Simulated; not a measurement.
# TiNaS2, r2SCAN: a self-consistent calculation at fixed positions

Program: an electronic-structure code (development build), plane waves with its own PAW datasets. The cell is strained, with displaced atoms. It was generated, and needn't be a real material.

## Input

Lengths are in Å, energies in eV and positions fractional. Keys for the starting density, mixing and convergence are left out.

```yaml
crystal:
  lattice:
    - [1.688115, 2.865434, 0.004197]
    - [-1.754705, 2.90388, -0.055394]
    - [-1.614667, 0.922319, 6.81084]
  atoms:
    - { symbol: Ti, position: [0.991207, 0.971137, 0.027483] }
    - { symbol: Na, position: [0.488055, 0.960984, 0.473297] }
    - { symbol: S, position: [0.317413, 0.4169, 0.842898] }
    - { symbol: S, position: [0.738459, 0.528313, 0.183336] }
kpoints:
  mp_grid: { grid: [6, 6, 3], shift: [0.0, 0.5, 0.0] }
magnetization:
  spin_polarized: false
scf:
  occupations: { method: fermi_dirac }
  lower_state_search: "off"
hamiltonian:
  pseudopotentials: { kind: paw }
  xc: r2scan
basis:
  ecutwfc: 500
```

## Result

- Free energy: -5809.0150 eV per cell, -1452.2538 eV per atom (its zero depends on the PAW datasets)
- Energy extrapolated to zero smearing: -5808.9723 eV per cell
- Valence electrons: 33
- k-points at the start of the run: 54
- Spin: not polarised

Electrons near each atom are the smooth valence density's integral over a sphere (radii in Å: Ti 1.40, Na 1.40, S 1.32). The spheres may overlap, only waves up to 11 Å⁻¹ are summed, and the values aren't ionic charges.

| Atom | Electrons |
|---|---|
| Ti 1 | 11.81 |
| Na 2 | 8.28 |
| S 3 | 5.63 |
| S 4 | 5.85 |

Long-wave Fourier components of the smooth valence density, as the integral over the cell of the density times exp(-iG·r), in electrons:

| h k l | d, Å | Re | Im |
|---|---|---|---|
| 0 0 1 | 6.845 | 7.37 | -3.60 |
| 0 0 2 | 3.423 | 10.5 | 0.19 |
| 0 1 1 | 2.937 | 0.41 | -2.65 |
| 1 0 0 | 2.905 | -0.65 | 0.16 |
| 0 1 0 | 2.896 | 8.65 | 2.05 |
| 1 1 0 | 2.862 | 0.15 | -0.41 |
| 1 0 -1 | 2.799 | 8.59 | 1.43 |
| 1 1 1 | 2.764 | 8.25 | 3.86 |
| 1 0 1 | 2.565 | 15.1 | 0.03 |
| 0 1 2 | 2.538 | 14.4 | 2.37 |
| 1 1 -1 | 2.533 | 15.0 | 3.69 |
| 0 1 -1 | 2.459 | -2.87 | 0.95 |
| 1 0 -2 | 2.360 | -2.49 | 3.86 |
| 1 1 2 | 2.342 | -1.25 | -3.79 |

This state isn't known to be the ground state.
